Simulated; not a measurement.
# InPd2Er, PBE: a self-consistent calculation at fixed positions

Program: an electronic-structure code (development build), plane waves with its own PAW datasets. The cell is strained, with displaced atoms. It was generated, and needn't be a real material.

## Input

Lengths are in Å, energies in eV and positions fractional. Keys for the starting density, mixing and convergence are left out.

```yaml
crystal:
  lattice:
    - [0.087011, 3.27632, 3.364384]
    - [3.348204, 0.018183, 3.433212]
    - [3.282167, 3.279111, 0.08422]
  atoms:
    - { symbol: In, position: [0.024707, 0.02216, 0.915625] }
    - { symbol: Pd, position: [0.180351, 0.267913, 0.329484] }
    - { symbol: Pd, position: [0.666077, 0.792494, 0.819778] }
    - { symbol: Er, position: [0.503574, 0.468272, 0.501293] }
kpoints:
  mp_grid: { grid: [5, 5, 5], shift: [0.5, 0.0, 0.5] }
magnetization:
  spin_polarized: false
scf:
  occupations: { method: fermi_dirac }
  lower_state_search: "off"
hamiltonian:
  pseudopotentials: { kind: paw }
  xc: pbe
basis:
  ecutwfc: 420
```

## Result

- Free energy: -31629.8977 eV per cell, -7907.4744 eV per atom (its zero depends on the PAW datasets)
- Energy extrapolated to zero smearing: -31629.6040 eV per cell
- Valence electrons: 71
- k-points at the start of the run: 63
- Spin: not polarised

Electrons near each atom are the smooth valence density's integral over a sphere (radii in Å: In 1.40, Pd 1.40, Er 1.40). The spheres may overlap, only waves up to 11 Å⁻¹ are summed, and the values aren't ionic charges.

| Atom | Electrons |
|---|---|
| In 1 | 11.98 |
| Pd 2 | 17.65 |
| Pd 3 | 17.51 |
| Er 4 | 20.32 |

Long-wave Fourier components of the smooth valence density, as its integral over the cell times exp(-iG·r), in electrons:

| h k l | d, Å | Re | Im |
|---|---|---|---|
| 1 1 1 | 3.880 | -7.69 | -0.67 |
| 0 1 0 | 3.852 | -5.26 | -4.98 |
| 0 0 1 | 3.752 | -9.56 | 5.05 |
| 1 0 0 | 3.747 | -8.73 | -1.58 |
| 1 1 0 | 3.354 | -0.99 | -7.02 |
| 0 1 1 | 3.269 | 2.99 | 21.3 |
| 1 0 1 | 3.268 | -1.95 | 2.18 |
| 1 2 1 | 2.397 | 34.9 | -1.70 |
| 2 1 1 | 2.346 | 35.2 | 7.76 |
| 0 1 -1 | 2.336 | 33.7 | 3.91 |
| 1 1 2 | 2.319 | 30.3 | -5.01 |
| 1 -1 0 | 2.304 | 31.2 | 8.40 |
| 1 0 -1 | 2.289 | 26.4 | 10.8 |
| 2 2 1 | 2.043 | -4.48 | -3.76 |

This state isn't known to be the ground state.
